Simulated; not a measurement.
# Sr2Y2H2F2, PBE: a self-consistent calculation at fixed positions

Program: an electronic-structure code (development build), plane waves with its own PAW datasets. The cell is a known structure type with other elements put in, at an estimated volume. It was generated, and needn't be a real material.

## Input

Lengths are in Å, energies in eV and positions fractional. Keys for the starting density, mixing and convergence are left out.

```yaml
crystal:
  lattice:
    - [3.957128, 0.0, 0.0]
    - [0.0, 3.957128, 0.0]
    - [0.0, 0.0, 8.661469]
  atoms:
    - { symbol: Sr, position: [0.25, 0.25, 0.1677] }
    - { symbol: Sr, position: [0.75, 0.75, 0.8323] }
    - { symbol: "Y", position: [0.25, 0.25, 0.6648] }
    - { symbol: "Y", position: [0.75, 0.75, 0.3352] }
    - { symbol: H, position: [0.25, 0.75, 0.0] }
    - { symbol: H, position: [0.75, 0.25, 0.0] }
    - { symbol: F, position: [0.25, 0.75, 0.5] }
    - { symbol: F, position: [0.75, 0.25, 0.5] }
kpoints:
  mp_grid: { grid: [5, 5, 2], shift: [0.0, 0.0, 0.0] }
magnetization:
  spin_polarized: false
scf:
  occupations: { method: fermi_dirac }
  lower_state_search: "off"
hamiltonian:
  pseudopotentials: { kind: paw }
  xc: pbe
basis:
  ecutwfc: 420
```

## Result

- Free energy: -16433.6522 eV per cell, -2054.2065 eV per atom (its zero depends on the PAW datasets)
- Energy extrapolated to zero smearing: -16433.4804 eV per cell
- Valence electrons: 58
- k-points at the start of the run: 12
- Spin: not polarised

Electrons near each atom are the smooth valence density's integral over a sphere (radii in Å: Sr 1.40, Y 1.40, H 0.66, F 0.96). The spheres may overlap, only waves up to 11 Å⁻¹ are summed, and the values aren't ionic charges.

| Atom | Electrons |
|---|---|
| Sr 1 | 8.26 |
| Sr 2 | 8.26 |
| Y 3 | 8.96 |
| Y 4 | 8.96 |
| H 5 | 0.62 |
| H 6 | 0.62 |
| F 7 | 6.72 |
| F 8 | 6.72 |

Long-wave Fourier components of the smooth valence density, as its integral over the cell times exp(-iG·r), in electrons:

| h k l | d, Å | Re | Im |
|---|---|---|---|
| 0 0 1 | 8.662 | -12.7 | 0.00 |
| 0 0 2 | 4.331 | 0.32 | 0.00 |
| 0 1 1 | 3.599 | 1.08 | 0.00 |
| 0 1 -1 | 3.599 | -1.08 | 0.00 |
| 1 0 1 | 3.599 | 1.08 | 0.00 |
| 1 0 -1 | 3.599 | -1.08 | 0.00 |
| 0 1 2 | 2.921 | -16.7 | 0.00 |
| 0 1 -2 | 2.921 | 16.7 | 0.00 |
| 1 0 2 | 2.921 | -16.7 | 0.00 |
| 1 0 -2 | 2.921 | 16.7 | 0.00 |
| 0 0 3 | 2.887 | -7.96 | 0.00 |
| 1 1 0 | 2.798 | -5.92 | 0.00 |
| 1 -1 0 | 2.798 | 5.92 | 0.00 |
| 1 1 1 | 2.663 | -8.12 | 0.00 |

This state isn't known to be the ground state.
